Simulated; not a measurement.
# Re11, PBE: a self-consistent calculation at fixed positions

Program: an electronic-structure code (development build), plane waves with its own PAW datasets. The cell is a slab in vacuum. It was generated, and needn't be a real material.

## Input

Lengths are in Å, energies in eV and positions fractional. Keys for the starting density, mixing and convergence are left out.

```yaml
crystal:
  lattice:
    - [2.731002, 0.0, 0.0]
    - [-1.364386, -4.534001, 0.0]
    - [0.0, 0.0, 25.798012]
  atoms:
    - { symbol: Re, position: [0.89959, 0.218548, 0.026149] }
    - { symbol: Re, position: [0.562204, 0.646637, 0.065941] }
    - { symbol: Re, position: [0.324677, 0.126128, 0.113287] }
    - { symbol: Re, position: [0.033557, 0.588546, 0.15771] }
    - { symbol: Re, position: [0.71309, 0.056436, 0.20997] }
    - { symbol: Re, position: [0.490243, 0.485378, 0.2485] }
    - { symbol: Re, position: [0.128396, 0.933837, 0.291626] }
    - { symbol: Re, position: [0.891444, 0.39785, 0.338341] }
    - { symbol: Re, position: [0.661051, 0.863202, 0.384026] }
    - { symbol: Re, position: [0.367579, 0.338569, 0.428402] }
    - { symbol: Re, position: [0.072785, 0.773917, 0.474751] }
kpoints:
  mp_grid: { grid: [7, 4, 1], shift: [0.5, 0.5, 0.0] }
magnetization:
  spin_polarized: false
scf:
  occupations: { method: fermi_dirac }
  lower_state_search: "off"
hamiltonian:
  pseudopotentials: { kind: paw }
  xc: pbe
basis:
  ecutwfc: 420
```

## Result

- Free energy: -119541.9465 eV per cell, -10867.4497 eV per atom (its zero depends on the PAW datasets)
- Energy extrapolated to zero smearing: -119541.7762 eV per cell
- Valence electrons: 165
- k-points at the start of the run: 14
- Spin: not polarised

Electrons near each atom are the smooth valence density's integral over a sphere (radii in Å: Re 1.40). The spheres may overlap, only waves up to 11 Å⁻¹ are summed, and the values aren't ionic charges.

| Atom | Electrons |
|---|---|
| Re 1 | 13.77 |
| Re 2 | 13.91 |
| Re 3 | 13.98 |
| Re 4 | 13.95 |
| Re 5 | 14.17 |
| Re 6 | 14.22 |
| Re 7 | 14.19 |
| Re 8 | 14.04 |
| Re 9 | 13.99 |
| Re 10 | 13.86 |
| Re 11 | 13.61 |

Long-wave Fourier components of the smooth valence density, as its integral over the cell times exp(-iG·r), in electrons:

| h k l | d, Å | Re | Im |
|---|---|---|---|
| 0 0 1 | 25.798 | 0.68 | -106 |
| 0 0 2 | 12.899 | -1.94 | 0.25 |
| 0 0 3 | 8.599 | 1.94 | -32.4 |
| 0 0 4 | 6.449 | 1.26 | -1.99 |
| 0 0 5 | 5.160 | 0.05 | -22.7 |
| 0 1 0 | 4.534 | -2.71 | -1.22 |
| 0 1 1 | 4.466 | -1.85 | -11.3 |
| 0 1 -1 | 4.466 | 0.85 | -14.0 |
| 0 0 6 | 4.300 | -5.28 | -1.67 |
| 0 1 2 | 4.277 | -3.95 | 1.74 |
| 0 1 -2 | 4.277 | 0.25 | 0.54 |
| 0 1 3 | 4.011 | 0.59 | -7.39 |
| 0 1 -3 | 4.011 | 0.12 | -14.9 |
| 0 1 4 | 3.709 | -0.22 | -0.10 |

This state isn't known to be the ground state.
